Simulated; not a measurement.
# Nb4Pt4Si4, PBE: a self-consistent calculation at fixed positions

Program: an electronic-structure code (development build), plane waves with its own PAW datasets. The cell matches entry 1522281 of the Crystallography Open Database, at 1.030 times its volume per atom.

## Input

Lengths are in Å, energies in eV and positions fractional. Keys for the starting density, mixing and convergence are left out.

```yaml
crystal:
  lattice:
    - [6.475486, 0.0, 0.0]
    - [0.0, 3.855394, 0.0]
    - [0.0, 0.0, 7.429991]
  atoms:
    - { symbol: Nb, position: [0.0264, 0.25, 0.1687] }
    - { symbol: Nb, position: [0.4736, 0.75, 0.6687] }
    - { symbol: Nb, position: [0.5264, 0.25, 0.3313] }
    - { symbol: Nb, position: [0.9736, 0.75, 0.8313] }
    - { symbol: Pt, position: [0.1506, 0.25, 0.5637] }
    - { symbol: Pt, position: [0.3494, 0.75, 0.0637] }
    - { symbol: Pt, position: [0.6506, 0.25, 0.9363] }
    - { symbol: Pt, position: [0.8494, 0.75, 0.4363] }
    - { symbol: Si, position: [0.7706, 0.25, 0.6308] }
    - { symbol: Si, position: [0.7294, 0.75, 0.1308] }
    - { symbol: Si, position: [0.2706, 0.25, 0.8692] }
    - { symbol: Si, position: [0.2294, 0.75, 0.3692] }
kpoints:
  mp_grid: { grid: [3, 5, 3], shift: [0.5, 0.5, 0.5] }
magnetization:
  spin_polarized: false
scf:
  occupations: { method: fermi_dirac }
  lower_state_search: "off"
hamiltonian:
  pseudopotentials: { kind: paw }
  xc: pbe
basis:
  ecutwfc: 420
```

## Result

- Free energy: -70854.1733 eV per cell, -5904.5144 eV per atom (its zero depends on the PAW datasets)
- Energy extrapolated to zero smearing: -70854.0469 eV per cell
- Valence electrons: 140
- k-points at the start of the run: 12
- Spin: not polarised

Electrons near each atom are the smooth valence density's integral over a sphere (radii in Å: Nb 1.40, Pt 1.40, Si 1.40). The spheres may overlap, only waves up to 11 Å⁻¹ are summed, and the values aren't ionic charges.

| Atom | Electrons |
|---|---|
| Nb 1 | 11.29 |
| Nb 2 | 11.29 |
| Nb 3 | 11.29 |
| Nb 4 | 11.29 |
| Pt 5 | 17.31 |
| Pt 6 | 17.31 |
| Pt 7 | 17.31 |
| Pt 8 | 17.31 |
| Si 9 | 4.00 |
| Si 10 | 4.00 |
| Si 11 | 4.00 |
| Si 12 | 4.00 |

Long-wave Fourier components of the smooth valence density, as its integral over the cell times exp(-iG·r), in electrons:

| h k l | d, Å | Re | Im |
|---|---|---|---|
| 1 0 1 | 4.882 | -13.3 | 0.00 |
| 1 0 -1 | 4.882 | -13.3 | 0.00 |
| 0 0 2 | 3.715 | 17.9 | 0.00 |
| 0 1 1 | 3.422 | -3.71 | 0.00 |
| 0 1 -1 | 3.422 | 3.71 | 0.00 |
| 2 0 0 | 3.238 | 7.86 | 0.00 |
| 1 0 2 | 3.222 | -25.9 | 0.00 |
| 1 0 -2 | 3.222 | 25.9 | 0.00 |
| 1 1 1 | 3.026 | 27.4 | 0.00 |
| 1 1 -1 | 3.026 | 27.4 | 0.00 |
| 1 -1 1 | 3.026 | -27.4 | 0.00 |
| 1 -1 -1 | 3.026 | -27.4 | 0.00 |
| 2 0 1 | 2.968 | 7.54 | 0.00 |
| 2 0 -1 | 2.968 | -7.54 | 0.00 |

This state isn't known to be the ground state.
